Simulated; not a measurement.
# CoS4WMo, PBE: a self-consistent calculation at fixed positions

Program: an electronic-structure code (development build), plane waves with its own PAW datasets. The cell is a crystal's, with a point defect. It was generated, and needn't be a real material.

## Input

Lengths are in Å, energies in eV and positions fractional. Keys for the starting density, mixing and convergence are left out.

```yaml
crystal:
  lattice:
    - [-0.000269, 3.360779, -0.000213]
    - [3.78933, -1.681029, 5.294246]
    - [2.923757, 0.000102, -5.294146]
  atoms:
    - { symbol: Co, position: [0.04092, 0.011633, 0.99665] }
    - { symbol: S, position: [0.342224, 0.699749, 0.989071] }
    - { symbol: S, position: [0.627287, 0.271594, 0.961667] }
    - { symbol: S, position: [0.070591, 0.235949, 0.460181] }
    - { symbol: S, position: [0.877019, 0.747168, 0.50149] }
    - { symbol: W, position: [0.263422, 0.534135, 0.327992] }
    - { symbol: Mo, position: [0.792555, 0.510665, 0.709728] }
kpoints:
  mp_grid: { grid: [6, 3, 4], shift: [0.0, 0.5, 0.0] }
magnetization:
  spin_polarized: false
scf:
  occupations: { method: fermi_dirac }
  lower_state_search: "off"
hamiltonian:
  pseudopotentials: { kind: paw }
  xc: pbe
basis:
  ecutwfc: 420
```

## Result

- Free energy: -24076.3682 eV per cell, -3439.4812 eV per atom (its zero depends on the PAW datasets)
- Energy extrapolated to zero smearing: -24076.2727 eV per cell
- Valence electrons: 69
- k-points at the start of the run: 38
- Spin: not polarised

Electrons near each atom are the smooth valence density's integral over a sphere (radii in Å: Co 1.39, S 1.32, W 1.40, Mo 1.40). The spheres may overlap, only waves up to 11 Å⁻¹ are summed, and the values aren't ionic charges.

| Atom | Electrons |
|---|---|
| Co 1 | 16.35 |
| S 2 | 5.60 |
| S 3 | 5.35 |
| S 4 | 5.54 |
| S 5 | 6.04 |
| W 6 | 12.91 |
| Mo 7 | 13.09 |

Long-wave Fourier components of the smooth valence density, as its integral over the cell times exp(-iG·r), in electrons:

| h k l | d, Å | Re | Im |
|---|---|---|---|
| 0 1 0 | 5.876 | -9.30 | 1.91 |
| 0 0 1 | 5.459 | 7.12 | 1.82 |
| 0 1 -1 | 5.294 | 19.8 | -1.28 |
| 0 1 1 | 3.345 | 18.3 | -3.26 |
| 0 2 -1 | 3.232 | 9.99 | -2.12 |
| 1 -1 0 | 3.231 | 9.92 | -2.32 |
| 1 0 0 | 3.231 | 15.3 | -2.82 |
| 0 1 -2 | 3.022 | 21.1 | 0.17 |
| 0 2 0 | 2.938 | 16.9 | -7.25 |
| 1 -1 1 | 2.937 | 21.4 | -5.17 |
| 1 0 -1 | 2.937 | 18.6 | -4.39 |
| 0 0 2 | 2.729 | 10.5 | 4.94 |
| 0 2 -2 | 2.647 | -6.34 | -0.58 |
| 1 -1 -1 | 2.647 | -5.12 | -2.66 |

This state isn't known to be the ground state.
